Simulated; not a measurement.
# YSi6, a composed functional: a self-consistent calculation at fixed positions

Program: an electronic-structure code (development build), plane waves with its own PAW datasets. The cell is a known structure type with other elements put in, at an estimated volume. It was generated, and needn't be a real material.

## Input

Lengths are in Å, energies in eV and positions fractional. Keys for the starting density, mixing and convergence are left out.

```yaml
crystal:
  lattice:
    - [4.949444, 0.0, 0.0]
    - [0.0, 4.949444, 0.0]
    - [0.0, 0.0, 4.949444]
  atoms:
    - { symbol: "Y", position: [0.0, 0.0, 0.0] }
    - { symbol: Si, position: [0.5, 0.5, 0.207] }
    - { symbol: Si, position: [0.5, 0.5, 0.793] }
    - { symbol: Si, position: [0.207, 0.5, 0.5] }
    - { symbol: Si, position: [0.793, 0.5, 0.5] }
    - { symbol: Si, position: [0.5, 0.207, 0.5] }
    - { symbol: Si, position: [0.5, 0.793, 0.5] }
kpoints:
  mp_grid: { grid: [2, 2, 2], shift: [0, 0, 0] }
magnetization:
  spin_polarized: false
scf:
  occupations: { method: fermi_dirac }
hamiltonian:
  pseudopotentials: { kind: paw }
  xc:
    exchange: pbe
    correlation: pbe
    exx: { coeff: 0.288, omega: 0.205 }
basis:
  ecutwfc: 420
```

## Result

The hybrid ran on the mesh above. Its free energy and density were then corrected to a 4×4×4 mesh, by adding the change that a PBE run showed between the two meshes.

- Free energy: -7654.6780 eV per cell, -1093.5254 eV per atom (its zero depends on the PAW datasets)
- Valence electrons: 35
- k-points at the start of the run: 4
- Spin: not polarised

Electrons near each atom are the smooth valence density's integral over a sphere (radii in Å: Y 1.40, Si 1.40). The spheres may overlap, only waves up to 11 Å⁻¹ are summed, and the values aren't ionic charges.

| Atom | Electrons |
|---|---|
| Y 1 | 8.56 |
| Si 2 | 4.97 |
| Si 3 | 4.97 |
| Si 4 | 4.97 |
| Si 5 | 4.97 |
| Si 6 | 4.97 |
| Si 7 | 4.97 |

Long-wave Fourier components of the smooth valence density, as its integral over the cell times exp(-iG·r), in electrons:

| h k l | d, Å | Re | Im |
|---|---|---|---|
| 0 0 1 | 4.949 | -1.12 | 0.00 |
| 0 1 0 | 4.949 | -1.12 | 0.00 |
| 1 0 0 | 4.949 | -1.12 | 0.00 |
| 0 1 1 | 3.500 | 7.55 | 0.00 |
| 0 1 -1 | 3.500 | 7.55 | 0.00 |
| 1 0 1 | 3.500 | 7.55 | 0.00 |
| 1 0 -1 | 3.500 | 7.55 | 0.00 |
| 1 1 0 | 3.500 | 7.55 | 0.00 |
| 1 -1 0 | 3.500 | 7.55 | 0.00 |
| 1 1 1 | 2.858 | 6.13 | 0.00 |
| 1 1 -1 | 2.858 | 6.13 | 0.00 |
| 1 -1 1 | 2.858 | 6.13 | 0.00 |
| 1 -1 -1 | 2.858 | 6.13 | 0.00 |
| 0 0 2 | 2.475 | 5.57 | 0.00 |

This state isn't known to be the ground state.
